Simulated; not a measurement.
# Ni2Si6Y2, r2SCAN: a self-consistent calculation at fixed positions

Program: an electronic-structure code (development build), plane waves with its own PAW datasets. The cell is a slab in vacuum. It was generated, and needn't be a real material.

## Input

Lengths are in Å, energies in eV and positions fractional. Keys for the starting density, mixing and convergence are left out.

```yaml
crystal:
  lattice:
    - [4.276569, 0.0, 0.0]
    - [-0.309682, -10.679916, 0.0]
    - [0.0, 0.0, 20.49397406]
  atoms:
    - { symbol: Ni, position: [0.511528, 0.221443, 0.42412193] }
    - { symbol: Si, position: [0.011473, 0.11915, 0.41475606] }
    - { symbol: "Y", position: [0.013634, 0.288973, 0.52976809] }
    - { symbol: Si, position: [0.528974, 0.086297, 0.51174467] }
    - { symbol: Si, position: [0.524607, 0.516144, 0.55854219] }
    - { symbol: Ni, position: [0.53352, 0.732042, 0.5796709] }
    - { symbol: Si, position: [0.527784, 0.433557, 0.44530907] }
    - { symbol: "Y", position: [0.007267, 0.635554, 0.46866921] }
    - { symbol: Si, position: [0.036804, 0.835019, 0.58524394] }
    - { symbol: Si, position: [0.50361, 0.852437, 0.49191702] }
kpoints:
  mp_grid: { grid: [4, 2, 1], shift: [0.0, 0.5, 0.0] }
magnetization:
  spin_polarized: false
scf:
  occupations: { method: fermi_dirac }
  lower_state_search: "off"
hamiltonian:
  pseudopotentials: { kind: paw }
  xc: r2scan
efield:
  axis: 3
  dipole_correction: true
basis:
  ecutwfc: 500
```

## Result

- Free energy: -23239.9834 eV per cell, -2323.9983 eV per atom (its zero depends on the PAW datasets)
- Energy extrapolated to zero smearing: -23239.8494 eV per cell
- Valence electrons: 82
- k-points at the start of the run: 4
- Spin: not polarised

Electrons near each atom are the smooth valence density's integral over a sphere (radii in Å: Ni 1.38, Si 1.40, Y 1.40). The spheres may overlap, only waves up to 11 Å⁻¹ are summed, and the values aren't ionic charges.

| Atom | Electrons |
|---|---|
| Ni 1 | 17.74 |
| Si 2 | 2.98 |
| Y 3 | 8.73 |
| Si 4 | 3.13 |
| Si 5 | 3.17 |
| Ni 6 | 17.75 |
| Si 7 | 3.24 |
| Y 8 | 8.71 |
| Si 9 | 2.96 |
| Si 10 | 3.19 |

Long-wave Fourier components of the smooth valence density, as its integral over the cell times exp(-iG·r), in electrons:

| h k l | d, Å | Re | Im |
|---|---|---|---|
| 0 0 1 | 20.494 | -74.4 | 0.45 |
| 0 1 0 | 10.680 | -5.12 | -1.47 |
| 0 0 2 | 10.247 | 54.3 | -0.57 |
| 0 1 1 | 9.471 | -11.0 | -0.38 |
| 0 1 -1 | 9.471 | 21.4 | 3.70 |
| 0 1 2 | 7.394 | 21.9 | 1.21 |
| 0 1 -2 | 7.394 | -32.4 | -5.44 |
| 0 0 3 | 6.831 | -28.0 | 0.20 |
| 0 1 3 | 5.755 | -24.7 | -0.90 |
| 0 1 -3 | 5.755 | 34.6 | 5.95 |
| 0 2 0 | 5.340 | -35.4 | -12.2 |
| 0 2 1 | 5.167 | 27.3 | 9.11 |
| 0 2 -1 | 5.167 | 35.9 | 13.0 |
| 0 0 4 | 5.123 | 2.85 | 0.57 |

This state isn't known to be the ground state.
